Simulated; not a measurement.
# NiFe, PBE: a self-consistent calculation at fixed positions

Program: an electronic-structure code (development build), plane waves with its own PAW datasets. The cell is a known structure type with other elements put in, at an estimated volume, with no exact symmetry. It was generated, and needn't be a real material.

## Input

Lengths are in Å, energies in eV and positions fractional. Keys for the starting density, mixing and convergence are left out.

```yaml
crystal:
  lattice:
    - [2.60479143, -0.02348245, 0.08643242]
    - [-1.38017533, 2.24148704, -0.0265911]
    - [0.13281294, -0.13698587, 4.26316402]
  atoms:
    - { symbol: Ni, position: [0.338205212, 0.666650054, 0.258962398], spin: 1.94, spin_axis: [0.0, 0.0, 1.0] }
    - { symbol: Fe, position: [0.670953554, 0.319591138, 0.757141891], spin: 3.87, spin_axis: [1.0, 0.0, 0.0] }
kpoints:
  mp_grid: { grid: [8, 8, 4], shift: [0.0, 0.0, 0.0] }
magnetization:
  noncollinear: true
  spin_orbit: false
scf:
  occupations: { method: gaussian, width: 0.2218 }
hamiltonian:
  pseudopotentials: { kind: paw }
  xc: pbe
basis:
  ecutwfc: 420
```

## Result

The moments were held by a constraint that the input above leaves out: spin_locking {"lock_directions": true}.

- Free energy: -10319.9627 eV per cell, -5159.9814 eV per atom (its zero depends on the PAW datasets)
- Energy extrapolated to zero smearing: -10319.9273 eV per cell
- Valence electrons: 34
- k-points at the start of the run: 132
- Spin: spinor wavefunctions
- Total spin moment of the cell: about (2.7, 0.0, 0.0) μB

Electrons near each atom are the smooth valence density's integral over a sphere (radii in Å: Ni 1.38, Fe 1.40). The spheres may overlap, only waves up to 11 Å⁻¹ are summed, and the values aren't ionic charges. The spin moments are the program's own, under a smooth weight round each atom that overlaps its neighbours', so an atom can show some of a neighbour's spin and they needn't add up to the total.

| Atom | Electrons | Spin moment (x, y, z), μB |
|---|---|---|
| Ni 1 | 17.74 | 0.03, 0.00, 0.01 |
| Fe 2 | 15.71 | 2.65, 0.00, 0.00 |

Long-wave Fourier components of the smooth valence density, as its integral over the cell times exp(-iG·r), in electrons:

| h k l | d, Å | Re | Im |
|---|---|---|---|
| 0 0 1 | 4.257 | -0.28 | -2.15 |
| 1 -1 0 | 2.287 | -11.1 | 2.63 |
| 0 1 0 | 2.228 | -9.57 | 1.51 |
| 1 0 0 | 2.205 | -10.3 | -1.57 |
| 0 0 2 | 2.129 | -19.7 | 2.03 |
| 1 -1 1 | 2.074 | 16.5 | -0.90 |
| 0 1 -1 | 1.993 | -16.4 | -2.53 |
| 1 0 1 | 1.993 | -16.0 | 2.34 |
| 1 -1 -1 | 1.960 | -15.6 | -0.79 |
| 0 1 1 | 1.956 | 16.4 | 0.83 |
| 1 0 -1 | 1.925 | 15.8 | -0.69 |
| 1 -1 2 | 1.614 | 7.54 | -2.96 |
| 1 0 2 | 1.565 | 7.60 | 0.64 |
| 0 1 -2 | 1.557 | 7.01 | -0.65 |
